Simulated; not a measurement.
# Ge4Se4, PBE: a self-consistent calculation at fixed positions

Program: an electronic-structure code (development build), plane waves with its own PAW datasets. The cell is a known structure type with other elements put in, then strained and with its atoms displaced. It was generated, and needn't be a real material.

## Input

Lengths are in Å, energies in eV and positions fractional. Keys for the starting density, mixing and convergence are left out.

```yaml
crystal:
  lattice:
    - [10.778665, -0.013842, 0.021661]
    - [-0.004835, 3.860435, -0.016815]
    - [0.008918, -0.019818, 4.539423]
  atoms:
    - { symbol: Ge, position: [0.374515, 0.264542, 0.159983] }
    - { symbol: Ge, position: [0.132174, 0.76032, 0.672286] }
    - { symbol: Ge, position: [0.869574, 0.243466, 0.326154] }
    - { symbol: Ge, position: [0.617222, 0.724355, 0.87465] }
    - { symbol: Se, position: [0.126353, 0.225795, 0.109662] }
    - { symbol: Se, position: [0.357864, 0.84003, 0.651448] }
    - { symbol: Se, position: [0.668209, 0.119822, 0.371701] }
    - { symbol: Se, position: [0.86419, 0.816734, 0.853123] }
kpoints:
  mp_grid: { grid: [2, 5, 4], shift: [0.0, 0.5, 0.0] }
magnetization:
  spin_polarized: false
scf:
  occupations: { method: gaussian, width: 0.0608 }
  lower_state_search: "off"
hamiltonian:
  pseudopotentials: { kind: paw }
  xc: pbe
basis:
  ecutwfc: 420
```

## Result

- Free energy: -39055.9952 eV per cell, -4881.9994 eV per atom (its zero depends on the PAW datasets)
- Energy extrapolated to zero smearing: -39055.9938 eV per cell
- Valence electrons: 120
- k-points at the start of the run: 22
- Spin: not polarised

Electrons near each atom are the smooth valence density's integral over a sphere (radii in Å: Ge 1.40, Se 1.40). The spheres may overlap, only waves up to 11 Å⁻¹ are summed, and the values aren't ionic charges.

| Atom | Electrons |
|---|---|
| Ge 1 | 12.46 |
| Ge 2 | 12.60 |
| Ge 3 | 12.81 |
| Ge 4 | 12.44 |
| Se 5 | 14.94 |
| Se 6 | 15.00 |
| Se 7 | 15.11 |
| Se 8 | 14.94 |

Long-wave Fourier components of the smooth valence density, as its integral over the cell times exp(-iG·r), in electrons:

| h k l | d, Å | Re | Im |
|---|---|---|---|
| 1 0 0 | 10.779 | 2.55 | 1.45 |
| 2 0 0 | 5.389 | -13.1 | 1.67 |
| 0 0 1 | 4.539 | 4.93 | 1.76 |
| 1 0 1 | 4.189 | 9.35 | -2.36 |
| 1 0 -1 | 4.178 | -1.12 | -1.69 |
| 0 1 0 | 3.860 | 21.1 | 0.92 |
| 1 -1 0 | 3.637 | -0.58 | 8.27 |
| 1 1 0 | 3.631 | -1.84 | 0.55 |
| 3 0 0 | 3.593 | 1.23 | -6.03 |
| 2 0 1 | 3.479 | 6.50 | -1.64 |
| 2 0 -1 | 3.465 | 5.49 | -5.15 |
| 2 -1 0 | 3.142 | -8.57 | 0.59 |
| 2 1 0 | 3.135 | -4.49 | 3.65 |
| 0 1 -1 | 2.953 | 51.8 | -2.34 |

This state isn't known to be the ground state.
